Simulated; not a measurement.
# Sn4Sr2Cu2, a composed functional: a self-consistent calculation at fixed positions

Program: an electronic-structure code (development build), plane waves with its own PAW datasets. The cell is strained, with displaced atoms. It was generated, and needn't be a real material.

## Input

Lengths are in Å, energies in eV and positions fractional. Keys for the starting density, mixing and convergence are left out.

```yaml
crystal:
  lattice:
    - [4.620984, 0.059375, 0.112448]
    - [2.183493, -9.583823, 0.115153]
    - [-0.111218, 0.027249, -4.543241]
  atoms:
    - { symbol: Sn, position: [0.008836, 0.924565, 0.757061] }
    - { symbol: Sn, position: [0.966103, 0.071333, 0.256395] }
    - { symbol: Sr, position: [0.348285, 0.242687, 0.745757] }
    - { symbol: Sr, position: [0.624268, 0.784308, 0.243143] }
    - { symbol: Sn, position: [0.764343, 0.492592, 0.737012] }
    - { symbol: Sn, position: [0.255007, 0.506782, 0.240457] }
    - { symbol: Cu, position: [0.186182, 0.658331, 0.767789] }
    - { symbol: Cu, position: [0.780748, 0.359265, 0.237413] }
kpoints:
  mp_grid: { grid: [2, 1, 2], shift: [0, 0, 0] }
magnetization:
  spin_polarized: false
scf:
  occupations: { method: fermi_dirac }
hamiltonian:
  pseudopotentials: { kind: paw }
  xc: { exchange: pbesol, correlation: pbesol, exx: { coeff: 0.208 } }
basis:
  ecutwfc: 420
```

## Result

The hybrid ran on the mesh above. Its free energy and density were then corrected to a 4×2×4 mesh, by adding the change that a PBEsol run showed between the two meshes.

- Free energy: -44089.7681 eV per cell, -5511.2210 eV per atom (its zero depends on the PAW datasets)
- Valence electrons: 114
- k-points at the start of the run: 4
- Spin: not polarised

Electrons near each atom are the smooth valence density's integral over a sphere (radii in Å: Sn 1.40, Sr 1.40, Cu 1.40). The spheres may overlap, only waves up to 11 Å⁻¹ are summed, and the values aren't ionic charges.

| Atom | Electrons |
|---|---|
| Sn 1 | 12.42 |
| Sn 2 | 12.37 |
| Sr 3 | 8.01 |
| Sr 4 | 8.01 |
| Sn 5 | 12.33 |
| Sn 6 | 12.34 |
| Cu 7 | 18.56 |
| Cu 8 | 18.62 |

Long-wave Fourier components of the smooth valence density, as its integral over the cell times exp(-iG·r), in electrons:

| h k l | d, Å | Re | Im |
|---|---|---|---|
| 0 1 0 | 9.611 | -22.1 | 1.27 |
| 0 2 0 | 4.805 | 11.7 | 3.87 |
| 0 0 1 | 4.539 | 3.14 | -0.07 |
| 1 0 0 | 4.515 | 23.0 | 1.90 |
| 1 1 0 | 4.461 | 29.3 | 2.80 |
| 0 1 -1 | 4.125 | 20.7 | 1.10 |
| 0 1 1 | 4.084 | -23.7 | 1.74 |
| 1 -1 0 | 3.793 | -7.51 | -2.31 |
| 1 2 0 | 3.699 | -14.7 | 1.28 |
| 0 2 -1 | 3.321 | -16.8 | 4.21 |
| 0 2 1 | 3.278 | 14.4 | -3.76 |
| 1 0 -1 | 3.276 | -20.5 | -6.34 |
| 1 1 -1 | 3.265 | 19.4 | 4.57 |
| 0 3 0 | 3.204 | 10.8 | -3.78 |

This state isn't known to be the ground state.
